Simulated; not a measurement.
# NiSnF6, r2SCAN +U: a self-consistent calculation at fixed positions

Program: an electronic-structure code (development build), plane waves with its own PAW datasets. The cell is a slab in vacuum. It was generated, and needn't be a real material.

## Input

Lengths are in Å, energies in eV and positions fractional. Keys for the starting density, mixing and convergence are left out.

```yaml
crystal:
  lattice:
    - [5.300856, 0.0, 0.0]
    - [2.630484, 4.605358, 0.0]
    - [0.0, 0.0, 15.666321]
  atoms:
    - { symbol: Ni, position: [0.218171, 0.179067, 0.261462], spin: 2.0 }
    - { symbol: Sn, position: [0.864463, 0.898964, 0.113306], spin: 0.0 }
    - { symbol: F, position: [0.207875, 0.599283, 0.189293], spin: 0.0 }
    - { symbol: F, position: [0.809726, 0.2178, 0.181316], spin: 0.0 }
    - { symbol: F, position: [0.626476, 0.819233, 0.181118], spin: 0.0 }
    - { symbol: F, position: [0.536639, 0.163279, 0.039541], spin: 0.0 }
    - { symbol: F, position: [0.925992, 0.546691, 0.038252], spin: 0.0 }
    - { symbol: F, position: [0.158986, 0.930308, 0.041211], spin: 0.0 }
kpoints:
  mp_grid: { grid: [4, 4, 1], shift: [0.0, 0.0, 0.0] }
magnetization:
  spin_polarized: true
scf:
  occupations: { method: fermi_dirac }
hamiltonian:
  pseudopotentials: { kind: paw }
  xc: r2scan
  hubbard:
    projectors: all-electron-ortho-atomic
    sites: [{ species: Ni, l: d, u_eff: 5.61 }]
basis:
  ecutwfc: 500
```

## Result

- Free energy: -16736.4819 eV per cell, -2092.0602 eV per atom (its zero depends on the PAW datasets)
- Energy extrapolated to zero smearing: -16736.3929 eV per cell
- Valence electrons: 74
- k-points at the start of the run: 10
- Spin: collinear
- Total spin moment of the cell: about 2.0 μB

Electrons near each atom are the smooth valence density's integral over a sphere (radii in Å: Ni 1.38, Sn 1.40, F 0.96). The spheres may overlap, only waves up to 11 Å⁻¹ are summed, and the values aren't ionic charges. The spin moments are the program's own, from other spheres that don't overlap.

| Atom | Electrons | Spin moment, μB |
|---|---|---|
| Ni 1 | 16.53 | 1.24 |
| Sn 2 | 12.94 | 0.00 |
| F 3 | 6.68 | 0.00 |
| F 4 | 6.75 | 0.01 |
| F 5 | 6.78 | 0.01 |
| F 6 | 6.65 | 0.17 |
| F 7 | 6.56 | 0.32 |
| F 8 | 6.63 | 0.17 |

Eigenvalues of the Hubbard occupation matrices (spin up; spin down):

- Ni 1 3d: 1.00 1.00 1.00 1.00 1.00; 0.01 0.70 1.00 1.00 1.00

Long-wave Fourier components of the smooth valence density, as the integral over the cell of the density times exp(-iG·r), in electrons:

| h k l | d, Å | Re | Im |
|---|---|---|---|
| 0 0 1 | 15.666 | 38.0 | -50.6 |
| 0 0 2 | 7.833 | -10.7 | -34.8 |
| 0 0 3 | 5.222 | -6.83 | -0.54 |
| 0 1 0 | 4.605 | 16.7 | -5.43 |
| 1 0 0 | 4.603 | 12.3 | -4.08 |
| 1 1 0 | 4.586 | -11.7 | 5.36 |
| 0 1 1 | 4.418 | 1.29 | -5.67 |
| 0 1 -1 | 4.418 | 15.3 | 17.3 |
| 1 0 1 | 4.416 | 0.83 | 0.18 |
| 1 0 -1 | 4.416 | 13.8 | 15.6 |
| 1 1 1 | 4.401 | 0.14 | 20.5 |
| 1 1 -1 | 4.401 | -0.68 | 0.78 |
| 0 1 2 | 3.970 | 7.68 | 3.24 |
| 0 1 -2 | 3.970 | -10.9 | 18.8 |

This state isn't known to be the ground state.
